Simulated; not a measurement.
# F6NiMn, PBE: a self-consistent calculation at fixed positions

Program: an electronic-structure code (development build), plane waves with its own PAW datasets. The cell is a known structure type with other elements put in, at an estimated volume. It was generated, and needn't be a real material.

## Input

Lengths are in Å, energies in eV and positions fractional. Keys for the starting density, mixing and convergence are left out.

```yaml
crystal:
  lattice:
    - [5.033945, 0.0, 0.0]
    - [-2.516973, 4.359526, 0.0]
    - [0.0, -2.906347, 4.486529]
  atoms:
    - { symbol: F, position: [0.421, 0.23, 0.249] }
    - { symbol: F, position: [0.019, 0.44, 0.249] }
    - { symbol: F, position: [0.809, 0.828, 0.249] }
    - { symbol: F, position: [0.579, 0.77, 0.751] }
    - { symbol: F, position: [0.981, 0.56, 0.751] }
    - { symbol: F, position: [0.191, 0.172, 0.751] }
    - { symbol: Ni, position: [0.5, 0.0, 0.5], spin: 2, spin_axis: [0.0, -0.54369, 0.83929] }
    - { symbol: Mn, position: [0.0, 0.0, 0.0], spin: -4.5, spin_axis: [0.0, -0.54369, 0.83929] }
kpoints:
  mp_grid: { grid: [4, 5, 4], shift: [0.5, 0.5, 0.5] }
magnetization:
  noncollinear: true
  spin_orbit: false
scf:
  occupations: { method: fermi_dirac }
hamiltonian:
  pseudopotentials: { kind: paw }
  xc: pbe
basis:
  ecutwfc: 420
```

## Result

- Free energy: -14586.9630 eV per cell, -1823.3704 eV per atom (its zero depends on the PAW datasets)
- Energy extrapolated to zero smearing: -14586.9614 eV per cell
- Valence electrons: 75
- k-points at the start of the run: 40
- Spin: spinor wavefunctions
- Total spin moment of the cell: about (0.0, 0.5, -0.8) μB

Electrons near each atom are the smooth valence density's integral over a sphere (radii in Å: F 0.96, Ni 1.38, Mn 1.40). The spheres may overlap, only waves up to 11 Å⁻¹ are summed, and the values aren't ionic charges. The spin moments are the program's own, under a smooth weight round each atom that overlaps its neighbours', so an atom can show some of a neighbour's spin and they needn't add up to the total.

| Atom | Electrons | Spin moment (x, y, z), μB |
|---|---|---|
| F 1 | 6.63 | 0.00, 0.05, -0.08 |
| F 2 | 6.63 | 0.00, 0.05, -0.08 |
| F 3 | 6.63 | 0.00, 0.05, -0.08 |
| F 4 | 6.63 | 0.00, 0.05, -0.08 |
| F 5 | 6.63 | 0.00, 0.05, -0.08 |
| F 6 | 6.63 | 0.00, 0.05, -0.08 |
| Ni 7 | 16.59 | 0.00, -0.89, 1.38 |
| Mn 8 | 15.13 | 0.00, 1.44, -2.22 |

Long-wave Fourier components of the smooth valence density, as its integral over the cell times exp(-iG·r), in electrons:

| h k l | d, Å | Re | Im |
|---|---|---|---|
| 0 0 1 | 4.487 | -2.95 | 0.00 |
| 0 1 -1 | 4.147 | 2.65 | 0.00 |
| 1 0 0 | 4.147 | 2.65 | 0.00 |
| 1 -1 0 | 4.147 | 2.65 | 0.00 |
| 0 1 0 | 3.659 | 21.5 | 0.00 |
| 1 -1 1 | 3.659 | 21.5 | 0.00 |
| 1 0 -1 | 3.659 | 21.5 | 0.00 |
| 0 1 -2 | 2.664 | 25.4 | 0.00 |
| 1 0 1 | 2.664 | 25.4 | 0.00 |
| 1 -1 -1 | 2.664 | 25.4 | 0.00 |
| 1 1 -1 | 2.517 | 8.32 | 0.00 |
| 1 -2 1 | 2.517 | 8.32 | 0.00 |
| 2 -1 0 | 2.517 | 8.32 | 0.00 |
| 0 1 1 | 2.290 | -7.60 | 0.00 |

This state isn't known to be the ground state.
